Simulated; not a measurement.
# Bi2Ba2Se8B2, a composed functional: a self-consistent calculation at fixed positions

Program: an electronic-structure code (development build), plane waves with its own PAW datasets. The cell is a known structure type with other elements put in, then strained and with its atoms displaced. It was generated, and needn't be a real material.

## Input

Lengths are in Å, energies in eV and positions fractional. Keys for the starting density, mixing and convergence are left out.

```yaml
crystal:
  lattice:
    - [-0.019938, 6.534799, -0.004848]
    - [7.823221, -3.291323, 0.027718]
    - [1.560169, 0.000894, -7.649302]
  atoms:
    - { symbol: Bi, position: [0.469525, 0.925561, 0.248156] }
    - { symbol: Bi, position: [0.533603, 0.097791, 0.741494] }
    - { symbol: Ba, position: [0.832287, 0.654949, 0.681471] }
    - { symbol: Ba, position: [0.164784, 0.362462, 0.313451] }
    - { symbol: Se, position: [0.342551, 0.675993, 0.551841] }
    - { symbol: Se, position: [0.667424, 0.329554, 0.443411] }
    - { symbol: Se, position: [0.976601, 0.93369, 0.321719] }
    - { symbol: Se, position: [0.034753, 0.055826, 0.682044] }
    - { symbol: Se, position: [0.611111, 0.716928, 0.057012] }
    - { symbol: Se, position: [0.900955, 0.289545, 0.94427] }
    - { symbol: Se, position: [0.401094, 0.290908, 0.920172] }
    - { symbol: Se, position: [0.097786, 0.721627, 0.073855] }
    - { symbol: B, position: [0.903713, 0.801726, 0.155962] }
    - { symbol: B, position: [0.105027, 0.2087, 0.845772] }
kpoints:
  mp_grid: { grid: [3, 3, 3], shift: [0.5, 0.0, 0.0] }
magnetization:
  spin_polarized: false
scf:
  occupations: { method: cold, width: 0.024 }
  lower_state_search: "off"
hamiltonian:
  pseudopotentials: { kind: paw }
  xc: { exchange: { rpbe: 0.31, slater: 0.69 }, correlation: pbe }
basis:
  ecutwfc: 420
```

## Result

- Free energy: -79211.3044 eV per cell, -5657.9503 eV per atom (its zero depends on the PAW datasets)
- Energy extrapolated to zero smearing: -79211.3044 eV per cell
- Valence electrons: 184
- k-points at the start of the run: 14
- Spin: not polarised

Electrons near each atom are the smooth valence density's integral over a sphere (radii in Å: Bi 1.40, Ba 1.40, Se 1.40, B 1.15). The spheres may overlap, only waves up to 11 Å⁻¹ are summed, and the values aren't ionic charges.

| Atom | Electrons |
|---|---|
| Bi 1 | 12.60 |
| Bi 2 | 12.68 |
| Ba 3 | 7.32 |
| Ba 4 | 7.30 |
| Se 5 | 14.87 |
| Se 6 | 14.91 |
| Se 7 | 15.29 |
| Se 8 | 15.18 |
| Se 9 | 15.09 |
| Se 10 | 15.12 |
| Se 11 | 15.19 |
| Se 12 | 15.25 |
| B 13 | 3.40 |
| B 14 | 3.12 |

Long-wave Fourier components of the smooth valence density, as its integral over the cell times exp(-iG·r), in electrons:

| h k l | d, Å | Re | Im |
|---|---|---|---|
| 0 1 0 | 7.661 | 14.9 | 0.43 |
| 0 0 1 | 7.654 | 9.31 | -0.02 |
| 0 1 1 | 6.041 | 23.6 | -0.68 |
| 1 -1 0 | 6.024 | 0.61 | -3.93 |
| 1 0 0 | 5.997 | 0.88 | 0.65 |
| 0 1 -1 | 4.950 | -35.0 | 0.20 |
| 1 -1 -1 | 4.919 | 0.05 | -3.12 |
| 1 0 1 | 4.911 | 3.45 | -1.72 |
| 1 -1 1 | 4.568 | 5.55 | 4.61 |
| 1 0 -1 | 4.551 | 1.84 | 4.33 |
| 1 -2 0 | 4.036 | 21.0 | -5.90 |
| 1 1 0 | 4.012 | 20.2 | 0.84 |
| 0 2 0 | 3.830 | -37.7 | 3.48 |
| 0 0 2 | 3.827 | 9.21 | -0.13 |

This state isn't known to be the ground state.
